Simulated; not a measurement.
# Au2InNd, PBE: a self-consistent calculation at fixed positions

Program: an electronic-structure code (development build), plane waves with its own PAW datasets. The cell is a slab in vacuum. It was generated, and needn't be a real material.

## Input

Lengths are in Å, energies in eV and positions fractional. Keys for the starting density, mixing and convergence are left out.

```yaml
crystal:
  lattice:
    - [4.907295, 0.0, 0.0]
    - [2.418024, 4.378086, 0.0]
    - [0.0, 0.0, 13.546012]
  atoms:
    - { symbol: Au, position: [0.306357, 0.270544, 0.054429] }
    - { symbol: Au, position: [0.872145, 0.014367, 0.209529] }
    - { symbol: In, position: [0.295869, 0.222294, 0.268026] }
    - { symbol: Nd, position: [0.604111, 0.570045, 0.13389] }
kpoints:
  mp_grid: { grid: [4, 4, 1], shift: [0.0, 0.0, 0.0] }
magnetization:
  spin_polarized: true
scf:
  occupations: { method: gaussian, width: 0.2498 }
hamiltonian:
  pseudopotentials: { kind: paw }
  xc: pbe
basis:
  ecutwfc: 420
```

## Result

- Free energy: -39227.3747 eV per cell, -9806.8437 eV per atom (its zero depends on the PAW datasets)
- Energy extrapolated to zero smearing: -39227.2739 eV per cell
- Valence electrons: 65
- k-points at the start of the run: 10
- Spin: collinear
- Total spin moment of the cell: about 3.9 μB

Electrons near each atom are the smooth valence density's integral over a sphere (radii in Å: Au 1.40, In 1.40, Nd 1.40). The spheres may overlap, only waves up to 11 Å⁻¹ are summed, and the values aren't ionic charges. The spin moments are the program's own, from other spheres that don't overlap.

| Atom | Electrons | Spin moment, μB |
|---|---|---|
| Au 1 | 17.83 | 0.01 |
| Au 2 | 17.94 | 0.00 |
| In 3 | 11.47 | 0.02 |
| Nd 4 | 11.66 | 3.35 |

Long-wave Fourier components of the smooth valence density, as the integral over the cell of the density times exp(-iG·r), in electrons:

| h k l | d, Å | Re | Im |
|---|---|---|---|
| 0 0 1 | 13.546 | 29.6 | -46.6 |
| 0 0 2 | 6.773 | -14.2 | -28.3 |
| 0 0 3 | 4.515 | -7.31 | 1.76 |
| 0 1 0 | 4.378 | 6.20 | -21.9 |
| 1 0 0 | 4.296 | -4.85 | -6.85 |
| 1 1 0 | 4.266 | -7.19 | 9.61 |
| 0 1 1 | 4.166 | -16.3 | -19.4 |
| 0 1 -1 | 4.166 | 8.90 | -1.47 |
| 1 0 1 | 4.095 | -5.93 | -5.74 |
| 1 0 -1 | 4.095 | -7.28 | -5.50 |
| 1 1 1 | 4.069 | 1.00 | 3.30 |
| 1 1 -1 | 4.069 | -12.2 | 3.57 |
| 0 1 2 | 3.677 | -17.7 | 0.84 |
| 0 1 -2 | 3.677 | -10.0 | -3.48 |

This state isn't known to be the ground state. An open f shell has many self-consistent states, and a run often ends in a higher one.
